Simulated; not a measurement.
# PdCoF2, PBE0: a self-consistent calculation at fixed positions

Program: an electronic-structure code (development build), plane waves with its own PAW datasets. The cell is a known structure type with other elements put in, at an estimated volume. It was generated, and needn't be a real material.

## Input

Lengths are in Å, energies in eV and positions fractional. Keys for the starting density, mixing and convergence are left out.

```yaml
crystal:
  lattice:
    - [1.48654857, 2.57477581, 0.0]
    - [-1.48654857, 2.57477581, 0.0]
    - [0.0, -1.71651654, 6.22835144]
  atoms:
    - { symbol: Pd, position: [0.0, 0.0, 0.0], spin: 1.0 }
    - { symbol: Co, position: [0.5, 0.5, 0.5], spin: 3.0 }
    - { symbol: F, position: [0.11215, 0.11215, 0.33645], spin: 0.0 }
    - { symbol: F, position: [0.88785, 0.88785, 0.66355], spin: 0.0 }
kpoints:
  mp_grid: { grid: [4, 4, 2], shift: [0, 0, 0] }
magnetization:
  spin_polarized: true
scf:
  occupations: { method: fermi_dirac }
hamiltonian:
  pseudopotentials: { kind: paw }
  xc: pbe0
basis:
  ecutwfc: 420
```

## Result

The hybrid ran on the mesh above. Its free energy and density were then corrected to a 7×7×3 mesh, by adding the change that a PBE run showed between the two meshes.

- Free energy: -13714.6638 eV per cell, -3428.6659 eV per atom (its zero depends on the PAW datasets)
- Valence electrons: 49
- Spin: collinear
- Total spin moment of the cell: about 3.0 μB

Electrons near each atom are the smooth valence density's integral over a sphere (radii in Å: Pd 1.40, Co 1.39, F 0.96). The spheres may overlap, only waves up to 11 Å⁻¹ are summed, and the values aren't ionic charges. The spin moments are the program's own, from other spheres that don't overlap.

| Atom | Electrons | Spin moment, μB |
|---|---|---|
| Pd 1 | 17.18 | 0.55 |
| Co 2 | 16.94 | 2.30 |
| F 3 | 6.82 | 0.09 |
| F 4 | 6.82 | 0.09 |

Long-wave Fourier components of the smooth valence density, as its integral over the cell times exp(-iG·r), in electrons:

| h k l | d, Å | Re | Im |
|---|---|---|---|
| 0 0 1 | 6.228 | -6.24 | 0.00 |
| 0 0 2 | 3.114 | 19.8 | 0.00 |
| 1 0 0 | 2.551 | 6.01 | 0.00 |
| 0 1 0 | 2.551 | 6.01 | 0.00 |
| 1 1 -1 | 2.551 | 6.00 | 0.00 |
| 1 0 -1 | 2.482 | 22.7 | 0.00 |
| 0 1 -1 | 2.482 | 22.6 | 0.00 |
| 1 1 0 | 2.482 | 22.7 | 0.00 |
| 1 0 1 | 2.255 | 10.9 | 0.00 |
| 0 1 1 | 2.255 | 10.9 | 0.00 |
| 1 1 -2 | 2.255 | 10.9 | 0.00 |
| 0 1 -2 | 2.120 | -9.84 | 0.00 |
| 1 0 -2 | 2.120 | -9.96 | 0.00 |
| 1 1 1 | 2.120 | -9.96 | 0.00 |

This state isn't known to be the ground state. A hybrid can settle in a wrong state on a partly filled d or f shell, so these values are doubtful.
